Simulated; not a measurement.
# Er2O8Bi4Cl2F, PBE: a self-consistent calculation at fixed positions

Program: an electronic-structure code (development build), plane waves with its own PAW datasets. The cell is a crystal's, with a point defect. It was generated, and needn't be a real material.

## Input

Lengths are in Å, energies in eV and positions fractional. Keys for the starting density, mixing and convergence are left out.

```yaml
crystal:
  lattice:
    - [7.812597, -0.054677, -0.101831]
    - [-0.027338, 3.905721, -0.067766]
    - [3.788637, -0.18394, 9.166939]
  atoms:
    - { symbol: Er, position: [0.013073, 0.01616, 0.977081] }
    - { symbol: Er, position: [0.507484, 0.011531, 0.997432] }
    - { symbol: O, position: [0.303102, 0.984682, 0.852842] }
    - { symbol: O, position: [0.831278, 0.996225, 0.857509] }
    - { symbol: O, position: [0.098321, 0.47652, 0.846303] }
    - { symbol: O, position: [0.566221, 0.474454, 0.852266] }
    - { symbol: O, position: [0.208627, 0.027065, 0.130293] }
    - { symbol: O, position: [0.683957, 0.976388, 0.176985] }
    - { symbol: O, position: [0.425704, 0.517542, 0.143142] }
    - { symbol: O, position: [0.925463, 0.536818, 0.147266] }
    - { symbol: Bi, position: [0.368613, 0.467342, 0.73268] }
    - { symbol: Bi, position: [0.923966, 0.518551, 0.720432] }
    - { symbol: Bi, position: [0.115983, 0.481958, 0.275886] }
    - { symbol: Bi, position: [0.621849, 0.495923, 0.293546] }
    - { symbol: Cl, position: [0.266095, 0.072882, 0.491922] }
    - { symbol: Cl, position: [0.769826, 0.021277, 0.488692] }
    - { symbol: F, position: [0.299357, 0.514489, 0.980259] }
kpoints:
  mp_grid: { grid: [3, 5, 2], shift: [0.0, 0.5, 0.0] }
magnetization:
  spin_polarized: false
scf:
  occupations: { method: fermi_dirac, width: 0.0336 }
  lower_state_search: "off"
hamiltonian:
  pseudopotentials: { kind: paw }
  xc: pbe
basis:
  ecutwfc: 420
```

## Result

- Free energy: -81268.3499 eV per cell, -4780.4912 eV per atom (its zero depends on the PAW datasets)
- Energy extrapolated to zero smearing: -81268.2463 eV per cell
- Valence electrons: 173
- k-points at the start of the run: 16
- Spin: not polarised

Electrons near each atom are the smooth valence density's integral over a sphere (radii in Å: Er 1.40, O 0.95, Bi 1.40, Cl 1.28, F 0.96). The spheres may overlap, only waves up to 11 Å⁻¹ are summed, and the values aren't ionic charges.

| Atom | Electrons |
|---|---|
| Er 1 | 20.12 |
| Er 2 | 19.96 |
| O 3 | 5.70 |
| O 4 | 5.67 |
| O 5 | 5.82 |
| O 6 | 5.58 |
| O 7 | 5.60 |
| O 8 | 5.61 |
| O 9 | 5.57 |
| O 10 | 5.59 |
| Bi 11 | 12.94 |
| Bi 12 | 12.64 |
| Bi 13 | 12.62 |
| Bi 14 | 12.66 |
| Cl 15 | 6.18 |
| Cl 16 | 6.17 |
| F 17 | 6.73 |

Long-wave Fourier components of the smooth valence density, as its integral over the cell times exp(-iG·r), in electrons:

| h k l | d, Å | Re | Im |
|---|---|---|---|
| 0 0 1 | 9.211 | 52.8 | 3.62 |
| 1 0 0 | 7.259 | 0.51 | -12.1 |
| 1 0 1 | 7.124 | 4.29 | -4.88 |
| 1 0 -1 | 4.890 | -8.66 | -14.6 |
| 1 0 2 | 4.767 | -4.59 | -3.54 |
| 0 0 2 | 4.606 | -1.17 | 11.8 |
| 2 0 1 | 3.905 | -0.15 | 6.26 |
| 0 1 0 | 3.904 | -2.56 | -6.62 |
| 0 1 -1 | 3.640 | 22.8 | -0.03 |
| 2 0 0 | 3.630 | 21.4 | 0.41 |
| 2 0 2 | 3.562 | 28.8 | 4.29 |
| 0 1 1 | 3.550 | 26.1 | 1.61 |
| 1 -1 1 | 3.463 | 1.14 | 7.48 |
| 1 1 0 | 3.438 | -4.23 | 8.94 |

This state isn't known to be the ground state.
